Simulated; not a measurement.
# O6Co2Ca4Cl2, a composed functional: a self-consistent calculation at fixed positions

Program: an electronic-structure code (development build), plane waves with its own PAW datasets. The cell is a known structure type with other elements put in, at an estimated volume. It was generated, and needn't be a real material.

## Input

Lengths are in Å, energies in eV and positions fractional. Keys for the starting density, mixing and convergence are left out.

```yaml
crystal:
  lattice:
    - [3.797518, 0.0, 0.0]
    - [0.0, 3.797518, 0.0]
    - [0.0, 0.0, 13.923544]
  atoms:
    - { symbol: O, position: [0.25, 0.25, 0.0745] }
    - { symbol: O, position: [0.75, 0.75, 0.9255] }
    - { symbol: Co, position: [0.25, 0.25, 0.2069] }
    - { symbol: Co, position: [0.75, 0.75, 0.7931] }
    - { symbol: Ca, position: [0.75, 0.75, 0.3442] }
    - { symbol: Ca, position: [0.25, 0.25, 0.6558] }
    - { symbol: Ca, position: [0.75, 0.75, 0.0981] }
    - { symbol: Ca, position: [0.25, 0.25, 0.9019] }
    - { symbol: Cl, position: [0.25, 0.25, 0.4247] }
    - { symbol: Cl, position: [0.75, 0.75, 0.5753] }
    - { symbol: O, position: [0.25, 0.75, 0.2296] }
    - { symbol: O, position: [0.75, 0.25, 0.2296] }
    - { symbol: O, position: [0.75, 0.25, 0.7704] }
    - { symbol: O, position: [0.25, 0.75, 0.7704] }
kpoints:
  mp_grid: { grid: [5, 5, 2], shift: [0.0, 0.0, 0.5] }
magnetization:
  spin_polarized: false
scf:
  occupations: { method: fermi_dirac }
  lower_state_search: "off"
hamiltonian:
  pseudopotentials: { kind: paw }
  xc:
    exchange: { pbe: { weight: 1.0, kappa: 0.687, mu: 0.2326 } }
    correlation: lyp
basis:
  ecutwfc: 420
```

## Result

- Free energy: -23130.8282 eV per cell, -1652.2020 eV per atom (its zero depends on the PAW datasets)
- Energy extrapolated to zero smearing: -23130.7737 eV per cell
- Valence electrons: 124
- k-points at the start of the run: 6
- Spin: not polarised

Electrons near each atom are the smooth valence density's integral over a sphere (radii in Å: O 0.95, Co 1.39, Ca 1.40, Cl 1.28). The spheres may overlap, only waves up to 11 Å⁻¹ are summed, and the values aren't ionic charges.

| Atom | Electrons |
|---|---|
| O 1 | 5.63 |
| O 2 | 5.63 |
| Co 3 | 17.57 |
| Co 4 | 17.57 |
| Ca 5 | 8.47 |
| Ca 6 | 8.47 |
| Ca 7 | 8.42 |
| Ca 8 | 8.42 |
| Cl 9 | 6.27 |
| Cl 10 | 6.27 |
| O 11 | 5.69 |
| O 12 | 5.69 |
| O 13 | 5.69 |
| O 14 | 5.69 |

Long-wave Fourier components of the smooth valence density, as its integral over the cell times exp(-iG·r), in electrons:

| h k l | d, Å | Re | Im |
|---|---|---|---|
| 0 0 1 | 13.924 | 15.5 | 0.00 |
| 0 0 2 | 6.962 | -36.1 | 0.00 |
| 0 0 3 | 4.641 | -18.7 | 0.00 |
| 0 1 1 | 3.664 | -16.3 | 0.00 |
| 0 1 -1 | 3.664 | 16.3 | 0.00 |
| 1 0 1 | 3.664 | -16.3 | 0.00 |
| 1 0 -1 | 3.664 | 16.3 | 0.00 |
| 0 0 4 | 3.481 | 5.27 | 0.00 |
| 0 1 2 | 3.334 | -14.4 | 0.00 |
| 0 1 -2 | 3.334 | 14.4 | 0.00 |
| 1 0 2 | 3.334 | -14.4 | 0.00 |
| 1 0 -2 | 3.334 | 14.4 | 0.00 |
| 0 1 3 | 2.939 | 14.0 | 0.00 |
| 0 1 -3 | 2.939 | -14.0 | 0.00 |

This state isn't known to be the ground state.
